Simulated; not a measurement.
# Co2Ge2Pt2Se8, r2SCAN: a self-consistent calculation at fixed positions

Program: an electronic-structure code (development build), plane waves with its own PAW datasets. The cell is a known structure type with other elements put in, at an estimated volume. It was generated, and needn't be a real material.

## Input

Lengths are in Å, energies in eV and positions fractional. Keys for the starting density, mixing and convergence are left out.

```yaml
crystal:
  lattice:
    - [-10.257308, 0.0, 0.0]
    - [0.0, -5.085164, 3.141173]
    - [0.0, 5.085164, 3.141173]
  atoms:
    - { symbol: Co, position: [0.0, 0.2532, 0.2532] }
    - { symbol: Co, position: [0.5, 0.2532, 0.2532] }
    - { symbol: Ge, position: [0.75, 0.5194, 0.9558] }
    - { symbol: Ge, position: [0.25, 0.9558, 0.5194] }
    - { symbol: Pt, position: [0.75, 0.86097, 0.52687] }
    - { symbol: Pt, position: [0.25, 0.52687, 0.86097] }
    - { symbol: Se, position: [0.92374, 0.72152, 0.18248] }
    - { symbol: Se, position: [0.07626, 0.18248, 0.72152] }
    - { symbol: Se, position: [0.57626, 0.72152, 0.18248] }
    - { symbol: Se, position: [0.42374, 0.18248, 0.72152] }
    - { symbol: Se, position: [0.75, 0.1446, 0.9624] }
    - { symbol: Se, position: [0.25, 0.9624, 0.1446] }
    - { symbol: Se, position: [0.75, 0.4286, 0.5574] }
    - { symbol: Se, position: [0.25, 0.5574, 0.4286] }
kpoints:
  mp_grid: { grid: [2, 4, 4], shift: [0.5, 0.0, 0.0] }
magnetization:
  spin_polarized: false
scf:
  occupations: { method: fermi_dirac }
  lower_state_search: "off"
hamiltonian:
  pseudopotentials: { kind: paw }
  xc: r2scan
basis:
  ecutwfc: 500
```

## Result

- Free energy: -87760.8807 eV per cell, -6268.6343 eV per atom (its zero depends on the PAW datasets)
- Energy extrapolated to zero smearing: -87760.5587 eV per cell
- Valence electrons: 226
- k-points at the start of the run: 7
- Spin: not polarised

Electrons near each atom are the smooth valence density's integral over a sphere (radii in Å: Co 1.39, Ge 1.40, Pt 1.40, Se 1.40). The spheres may overlap, only waves up to 11 Å⁻¹ are summed, and the values aren't ionic charges.

| Atom | Electrons |
|---|---|
| Co 1 | 15.77 |
| Co 2 | 15.77 |
| Ge 3 | 13.69 |
| Ge 4 | 13.69 |
| Pt 5 | 16.93 |
| Pt 6 | 16.93 |
| Se 7 | 15.09 |
| Se 8 | 15.09 |
| Se 9 | 15.09 |
| Se 10 | 15.09 |
| Se 11 | 15.19 |
| Se 12 | 15.19 |
| Se 13 | 15.10 |
| Se 14 | 15.10 |

Long-wave Fourier components of the smooth valence density, as its integral over the cell times exp(-iG·r), in electrons:

| h k l | d, Å | Re | Im |
|---|---|---|---|
| 0 0 1 | 5.345 | -3.18 | -18.2 |
| 0 1 0 | 5.345 | -3.18 | -18.2 |
| 2 0 0 | 5.129 | -47.0 | 0.00 |
| 0 1 -1 | 5.085 | -29.9 | 0.00 |
| 1 0 1 | 4.740 | 6.09 | 10.8 |
| 1 0 -1 | 4.740 | -6.09 | 10.8 |
| 1 1 0 | 4.740 | -6.09 | -10.8 |
| 1 -1 0 | 4.740 | 6.09 | -10.8 |
| 1 1 -1 | 4.556 | 14.6 | 0.00 |
| 1 -1 1 | 4.556 | -14.6 | 0.00 |
| 2 0 1 | 3.701 | 10.5 | -34.7 |
| 2 0 -1 | 3.701 | 10.5 | 34.7 |
| 2 1 0 | 3.701 | 10.5 | -34.7 |
| 2 -1 0 | 3.701 | 10.5 | 34.7 |

This state isn't known to be the ground state.
